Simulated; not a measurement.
# Yb, PBE: a self-consistent calculation at fixed positions

Program: an electronic-structure code (development build), plane waves with its own PAW datasets. The system is an isolated atom, molecule or cluster in a periodic box.

## Input

Lengths are in Å, energies in eV and positions fractional. Keys for the starting density, mixing and convergence are left out.

```yaml
crystal:
  lattice:
    - [8.770634, 0.0, 0.0]
    - [0.0, 6.420557, 0.0]
    - [0.0, 0.0, 6.22274]
  atoms:
    - { symbol: Yb, position: [0.560493, 0.964769, 0.593083] }
kpoints:
  mp_grid: { grid: [1, 1, 1], shift: [0.0, 0.0, 0.0] }
magnetization:
  spin_polarized: false
scf:
  occupations: { method: fermi_dirac }
  lower_state_search: "off"
hamiltonian:
  pseudopotentials: { kind: paw }
  xc: pbe
basis:
  ecutwfc: 420
```

## Result

- Free energy: -13794.0792 eV per cell, -13794.0792 eV per atom (its zero depends on the PAW datasets)
- Energy extrapolated to zero smearing: -13794.0790 eV per cell
- Valence electrons: 24
- k-points at the start of the run: 1
- Spin: not polarised

Electrons near each atom are the smooth valence density's integral over a sphere (radii in Å: Yb 1.40). The spheres may overlap, only waves up to 11 Å⁻¹ are summed, and the values aren't ionic charges.

| Atom | Electrons |
|---|---|
| Yb 1 | 21.93 |

Long-wave Fourier components of the smooth valence density, as its integral over the cell times exp(-iG·r), in electrons:

| h k l | d, Å | Re | Im |
|---|---|---|---|
| 1 0 0 | 8.771 | -20.9 | 8.37 |
| 0 1 0 | 6.421 | 20.8 | 4.69 |
| 0 0 1 | 6.223 | -17.7 | 11.7 |
| 1 1 0 | 5.181 | -20.2 | 3.23 |
| 1 -1 0 | 5.181 | -16.9 | 11.6 |
| 1 0 1 | 5.075 | 11.6 | -16.7 |
| 1 0 -1 | 5.075 | 19.9 | 4.13 |
| 0 1 1 | 4.468 | -18.2 | 6.94 |
| 0 1 -1 | 4.468 | -13.5 | -14.1 |
| 2 0 0 | 4.385 | 14.2 | -13.5 |
| 1 1 1 | 3.982 | 13.8 | -12.7 |
| 1 1 -1 | 3.982 | 17.1 | 7.77 |
| 1 -1 1 | 3.982 | 7.06 | -17.4 |
| 1 -1 -1 | 3.982 | 18.8 | -0.31 |

This state isn't known to be the ground state.
